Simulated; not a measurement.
# Li2N2O6, r2SCAN: a self-consistent calculation at fixed positions

Program: an electronic-structure code (development build), plane waves with its own PAW datasets. The cell is strained, with displaced atoms. It was generated, and needn't be a real material.

## Input

Lengths are in Å, energies in eV and positions fractional. Keys for the starting density, mixing and convergence are left out.

```yaml
crystal:
  lattice:
    - [2.008776, -4.456971, 0.080635]
    - [-0.079547, 2.709692, -4.042887]
    - [5.787279, -0.12127, 0.037408]
  atoms:
    - { symbol: Li, position: [0.951238, 0.961223, 0.992548] }
    - { symbol: Li, position: [0.989871, 0.484868, 0.520506] }
    - { symbol: "N", position: [0.454974, 0.71813, 0.758373] }
    - { symbol: "N", position: [0.483754, 0.225813, 0.267422] }
    - { symbol: O, position: [0.96455, 0.736352, 0.765365] }
    - { symbol: O, position: [0.515967, 0.223859, 0.746271] }
    - { symbol: O, position: [0.960037, 0.263422, 0.746299] }
    - { symbol: O, position: [0.992551, 0.215007, 0.282166] }
    - { symbol: O, position: [0.484319, 0.716164, 0.284747] }
    - { symbol: O, position: [0.918188, 0.701882, 0.285886] }
kpoints:
  mp_grid: { grid: [5, 5, 4], shift: [0.0, 0.5, 0.0] }
magnetization:
  spin_polarized: false
scf:
  occupations: { method: fermi_dirac }
  lower_state_search: "off"
hamiltonian:
  pseudopotentials: { kind: paw }
  xc: r2scan
basis:
  ecutwfc: 500
```

## Result

- Free energy: -4556.1528 eV per cell, -455.6153 eV per atom (its zero depends on the PAW datasets)
- Energy extrapolated to zero smearing: -4555.9794 eV per cell
- Valence electrons: 52
- k-points at the start of the run: 51
- Spin: not polarised

Electrons near each atom are the smooth valence density's integral over a sphere (radii in Å: Li 1.40, N 1.02, O 0.95). The spheres may overlap, only waves up to 11 Å⁻¹ are summed, and the values aren't ionic charges.

| Atom | Electrons |
|---|---|
| Li 1 | 4.60 |
| Li 2 | 6.07 |
| N 3 | 3.90 |
| N 4 | 3.90 |
| O 5 | 5.28 |
| O 6 | 5.22 |
| O 7 | 5.26 |
| O 8 | 5.21 |
| O 9 | 5.24 |
| O 10 | 5.19 |

Long-wave Fourier components of the smooth valence density, as its integral over the cell times exp(-iG·r), in electrons:

| h k l | d, Å | Re | Im |
|---|---|---|---|
| 0 0 1 | 5.057 | -3.38 | 0.81 |
| 1 -1 0 | 4.082 | -0.31 | 0.14 |
| 1 0 1 | 4.014 | -0.41 | 1.07 |
| 0 1 0 | 4.000 | -1.73 | 0.15 |
| 1 -1 1 | 3.749 | 6.43 | -5.60 |
| 1 0 0 | 3.630 | 6.01 | 4.24 |
| 0 1 1 | 3.612 | 6.52 | 0.78 |
| 1 0 2 | 2.812 | 1.24 | -1.21 |
| 0 1 -1 | 2.811 | 1.67 | 0.79 |
| 1 -1 -1 | 2.805 | 0.96 | 3.40 |
| 0 0 2 | 2.529 | -22.3 | 5.40 |
| 1 -1 2 | 2.496 | -0.08 | 1.90 |
| 2 -1 1 | 2.443 | 1.76 | -0.89 |
| 1 0 -1 | 2.440 | -0.14 | -0.66 |

This state isn't known to be the ground state.
